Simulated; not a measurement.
# Sn2P8, PBE with spin-orbit coupling: a self-consistent calculation at fixed positions

Program: an electronic-structure code (development build), plane waves with its own PAW datasets. The cell is a known structure type with other elements put in, at an estimated volume. It was generated, and needn't be a real material.

## Input

Lengths are in Å, energies in eV and positions fractional. Keys for the starting density, mixing and convergence are left out.

```yaml
crystal:
  lattice:
    - [0.0, 5.593483, 0.0]
    - [5.457836, -2.796742, 0.0]
    - [-0.188428, 2.796742, -9.394519]
  atoms:
    - { symbol: Sn, position: [0.9258, 0.75, 0.75] }
    - { symbol: Sn, position: [0.0742, 0.25, 0.25] }
    - { symbol: P, position: [0.9698, 0.4509, 0.8035] }
    - { symbol: P, position: [0.3224, 0.0491, 0.6965] }
    - { symbol: P, position: [0.0302, 0.5491, 0.1965] }
    - { symbol: P, position: [0.6776, 0.9509, 0.3035] }
    - { symbol: P, position: [0.7493, 0.6467, 0.5765] }
    - { symbol: P, position: [0.6791, 0.8533, 0.9235] }
    - { symbol: P, position: [0.2507, 0.3533, 0.4235] }
    - { symbol: P, position: [0.3209, 0.1467, 0.0765] }
kpoints:
  mp_grid: { grid: [4, 4, 2], shift: [0.5, 0.5, 0.0] }
magnetization:
  noncollinear: true
  spin_orbit: true
scf:
  occupations: { method: fermi_dirac }
hamiltonian:
  pseudopotentials: { kind: paw_fr }
  xc: pbe
basis:
  ecutwfc: 420
```

## Result

- Free energy: -18071.8184 eV per cell, -1807.1818 eV per atom (its zero depends on the PAW datasets)
- Energy extrapolated to zero smearing: -18071.6211 eV per cell
- Valence electrons: 68
- k-points at the start of the run: 16
- Spin: spinor wavefunctions, with every site's spin moment under 0.01 μB

Electrons near each atom are the smooth valence density's integral over a sphere (radii in Å: Sn 1.40, P 1.39). The spheres may overlap, only waves up to 11 Å⁻¹ are summed, and the values aren't ionic charges.

| Atom | Electrons |
|---|---|
| Sn 1 | 13.66 |
| Sn 2 | 13.66 |
| P 3 | 4.32 |
| P 4 | 4.32 |
| P 5 | 4.32 |
| P 6 | 4.32 |
| P 7 | 4.39 |
| P 8 | 4.39 |
| P 9 | 4.39 |
| P 10 | 4.39 |

Long-wave Fourier components of the smooth valence density, as its integral over the cell times exp(-iG·r), in electrons:

| h k l | d, Å | Re | Im |
|---|---|---|---|
| 1 -1 1 | 4.823 | 20.2 | 0.00 |
| 1 0 0 | 4.823 | 20.2 | 0.00 |
| 1 -1 0 | 4.801 | 10.6 | 0.00 |
| 1 0 1 | 4.801 | -10.6 | 0.00 |
| 0 1 -1 | 4.760 | 25.7 | 0.00 |
| 0 0 2 | 4.697 | -24.3 | 0.00 |
| 0 1 1 | 4.678 | -19.8 | 0.00 |
| 1 -1 2 | 3.914 | -10.4 | 0.00 |
| 1 0 -1 | 3.914 | 10.4 | 0.00 |
| 1 -1 -1 | 3.880 | -24.2 | 0.00 |
| 1 0 2 | 3.880 | -24.2 | 0.00 |
| 1 -2 1 | 3.018 | 18.8 | 0.00 |
| 1 1 0 | 3.018 | -18.9 | 0.00 |
| 1 0 -2 | 3.012 | -14.9 | 0.00 |

This state isn't known to be the ground state.
